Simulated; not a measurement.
# TiSe, B3LYP: a self-consistent calculation at fixed positions

Program: an electronic-structure code (development build), plane waves with its own PAW datasets. The cell is a known structure type with other elements put in, at an estimated volume. It was generated, and needn't be a real material.

## Input

Lengths are in Å, energies in eV and positions fractional. Keys for the starting density, mixing and convergence are left out.

```yaml
crystal:
  lattice:
    - [0.0, 2.816442, 2.816442]
    - [2.816442, 0.0, 2.816442]
    - [2.816442, 2.816442, 0.0]
  atoms:
    - { symbol: Ti, position: [0.0, 0.0, 0.0], spin: 1.0 }
    - { symbol: Se, position: [0.25, 0.25, 0.25] }
kpoints:
  mp_grid: { grid: [6, 6, 6], shift: [0, 0, 0] }
magnetization:
  spin_polarized: true
scf:
  occupations: { method: fermi_dirac, width: 0.1243 }
hamiltonian:
  pseudopotentials: { kind: paw }
  xc: b3lyp
basis:
  ecutwfc: 420
```

## Result

- Free energy: -7985.5978 eV per cell, -3992.7989 eV per atom (its zero depends on the PAW datasets)
- Energy extrapolated to zero smearing: -7985.5839 eV per cell
- Valence electrons: 28
- k-points at the start of the run: 16
- Spin: collinear
- Total spin moment of the cell: about 2.0 μB

Electrons near each atom are the smooth valence density's integral over a sphere (radii in Å: Ti 1.40, Se 1.40). The spheres may overlap, only waves up to 11 Å⁻¹ are summed, and the values aren't ionic charges. The spin moments are the program's own, from other spheres that don't overlap.

| Atom | Electrons | Spin moment, μB |
|---|---|---|
| Ti 1 | 11.13 | 1.45 |
| Se 2 | 15.43 | -0.01 |

Long-wave Fourier components of the smooth valence density, as its integral over the cell times exp(-iG·r), in electrons:

| h k l | d, Å | Re | Im |
|---|---|---|---|
| 0 0 1 | 3.252 | 7.79 | -11.6 |
| 0 1 0 | 3.252 | 7.79 | -11.6 |
| 1 0 0 | 3.252 | 7.79 | -11.6 |
| 1 1 1 | 3.252 | 7.79 | 11.6 |
| 0 1 1 | 2.816 | -3.43 | 0.00 |
| 1 0 1 | 2.816 | -3.43 | 0.00 |
| 1 1 0 | 2.816 | -3.43 | 0.00 |
| 0 1 -1 | 1.992 | 12.6 | 0.00 |
| 1 0 -1 | 1.992 | 12.6 | 0.00 |
| 1 1 2 | 1.992 | 12.6 | 0.00 |
| 1 2 1 | 1.992 | 12.6 | 0.00 |
| 1 -1 0 | 1.992 | 12.6 | 0.00 |
| 2 1 1 | 1.992 | 12.6 | 0.00 |
| 1 1 -1 | 1.698 | 3.86 | -6.45 |

This state isn't known to be the ground state.
